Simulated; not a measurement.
# Ge4Se4, PBE: a self-consistent calculation at fixed positions

Program: an electronic-structure code (development build), plane waves with its own PAW datasets. The cell is strained, with displaced atoms. It was generated, and needn't be a real material.

## Input

Lengths are in Å, energies in eV and positions fractional. Keys for the starting density, mixing and convergence are left out.

```yaml
crystal:
  lattice:
    - [4.409627, -0.005407, 0.038469]
    - [-0.004715, 3.848887, 0.033665]
    - [0.094766, 0.09509, 10.90903]
  atoms:
    - { symbol: Ge, position: [0.099974, 0.25587, 0.876492] }
    - { symbol: Ge, position: [0.374675, 0.223803, 0.373839] }
    - { symbol: Ge, position: [0.613814, 0.74589, 0.619954] }
    - { symbol: Ge, position: [0.85034, 0.778574, 0.119932] }
    - { symbol: Se, position: [0.532592, 0.224527, 0.147331] }
    - { symbol: Se, position: [0.986003, 0.240593, 0.667575] }
    - { symbol: Se, position: [0.04876, 0.732654, 0.339205] }
    - { symbol: Se, position: [0.500834, 0.76894, 0.842064] }
kpoints:
  mp_grid: { grid: [4, 5, 2], shift: [0.0, 0.0, 0.5] }
magnetization:
  spin_polarized: false
scf:
  occupations: { method: fermi_dirac }
  lower_state_search: "off"
hamiltonian:
  pseudopotentials: { kind: paw }
  xc: pbe
basis:
  ecutwfc: 420
```

## Result

- Free energy: -39057.0205 eV per cell, -4882.1276 eV per atom (its zero depends on the PAW datasets)
- Energy extrapolated to zero smearing: -39057.0194 eV per cell
- Valence electrons: 120
- k-points at the start of the run: 20
- Spin: not polarised

Electrons near each atom are the smooth valence density's integral over a sphere (radii in Å: Ge 1.40, Se 1.40). The spheres may overlap, only waves up to 11 Å⁻¹ are summed, and the values aren't ionic charges.

| Atom | Electrons |
|---|---|
| Ge 1 | 12.74 |
| Ge 2 | 12.81 |
| Ge 3 | 12.67 |
| Ge 4 | 12.91 |
| Se 5 | 15.21 |
| Se 6 | 15.12 |
| Se 7 | 15.13 |
| Se 8 | 15.05 |

Long-wave Fourier components of the smooth valence density, as its integral over the cell times exp(-iG·r), in electrons:

| h k l | d, Å | Re | Im |
|---|---|---|---|
| 0 0 1 | 10.906 | 2.05 | 0.78 |
| 0 0 2 | 5.453 | -21.0 | -0.01 |
| 1 0 0 | 4.409 | -1.06 | 1.83 |
| 1 0 1 | 4.113 | -6.45 | 6.86 |
| 1 0 -1 | 4.063 | -2.25 | 3.47 |
| 0 1 0 | 3.848 | 5.86 | 0.00 |
| 0 1 1 | 3.649 | 3.33 | -2.96 |
| 0 0 3 | 3.635 | 1.27 | -3.54 |
| 0 1 -1 | 3.609 | 1.41 | 0.22 |
| 1 0 2 | 3.458 | 32.0 | 4.30 |
| 1 0 -2 | 3.400 | -37.1 | -1.70 |
| 0 1 2 | 3.171 | -2.24 | -1.77 |
| 0 1 -2 | 3.119 | 0.59 | 3.06 |
| 1 -1 0 | 2.903 | 15.9 | 4.45 |

This state isn't known to be the ground state.
